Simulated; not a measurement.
# ErS2Tl, PBE +U: a self-consistent calculation at fixed positions

Program: an electronic-structure code (development build), plane waves with its own PAW datasets. The cell is strained, with displaced atoms. It was generated, and needn't be a real material.

## Input

Lengths are in Å, energies in eV and positions fractional. Keys for the starting density, mixing and convergence are left out.

```yaml
crystal:
  lattice:
    - [2.014767, 3.440056, 0.019519]
    - [-1.943009, 3.398626, 0.001521]
    - [0.010069, -2.256621, 7.384213]
  atoms:
    - { symbol: Er, position: [0.93443, 0.999931, 0.958717] }
    - { symbol: S, position: [0.286507, 0.172509, 0.831348] }
    - { symbol: S, position: [0.676137, 0.658623, 0.172371] }
    - { symbol: Tl, position: [0.480805, 0.441028, 0.492616] }
kpoints:
  mp_grid: { grid: [5, 5, 3], shift: [0.5, 0.0, 0.0] }
magnetization:
  spin_polarized: true
scf:
  occupations: { method: methfessel_paxton, width: 0.0301 }
hamiltonian:
  pseudopotentials: { kind: paw }
  xc: pbe
  hubbard:
    projectors: all-electron-ortho-atomic
    sites: [{ species: Er, l: f, u_eff: 4.24 }]
basis:
  ecutwfc: 420
```

## Result

- Free energy: -25339.1766 eV per cell, -6334.7942 eV per atom (its zero depends on the PAW datasets)
- Energy extrapolated to zero smearing: -25339.1766 eV per cell
- Valence electrons: 47
- k-points at the start of the run: 38
- Spin: collinear
- Total spin moment of the cell: about 3.0 μB

Electrons near each atom are the smooth valence density's integral over a sphere (radii in Å: Er 1.40, S 1.32, Tl 1.40). The spheres may overlap, only waves up to 11 Å⁻¹ are summed, and the values aren't ionic charges. The spin moments are the program's own, from other spheres that don't overlap.

| Atom | Electrons | Spin moment, μB |
|---|---|---|
| Er 1 | 20.19 | 2.93 |
| S 2 | 5.67 | 0.00 |
| S 3 | 5.34 | 0.01 |
| Tl 4 | 11.14 | 0.00 |

Eigenvalues of the Hubbard occupation matrices (spin up; spin down):

- Er 1 4f: 1.00 1.00 1.00 1.00 1.00 1.00 1.00; 0.01 0.02 0.05 1.00 1.00 1.00 1.00

Long-wave Fourier components of the smooth valence density, as its integral over the cell times exp(-iG·r), in electrons:

| h k l | d, Å | Re | Im |
|---|---|---|---|
| 0 0 1 | 7.391 | 13.1 | 4.49 |
| 0 0 2 | 3.695 | 18.5 | 8.88 |
| 1 0 0 | 3.421 | 4.20 | 4.99 |
| 1 1 -1 | 3.376 | 7.66 | -1.42 |
| 0 1 0 | 3.353 | 7.97 | -3.00 |
| 1 0 -1 | 3.289 | 16.5 | 2.11 |
| 1 1 0 | 3.272 | 16.0 | 6.16 |
| 0 1 -1 | 3.250 | 17.0 | -4.37 |
| 1 0 1 | 2.947 | 21.3 | 10.3 |
| 1 1 -2 | 2.902 | 23.4 | 3.74 |
| 0 1 1 | 2.889 | 23.4 | 8.42 |
| 1 1 1 | 2.716 | 2.46 | 3.11 |
| 1 0 -2 | 2.712 | 4.49 | -1.95 |
| 0 1 -2 | 2.701 | 2.69 | -10.3 |

This state isn't known to be the ground state. An open f shell has many self-consistent states, and a run often ends in a higher one.
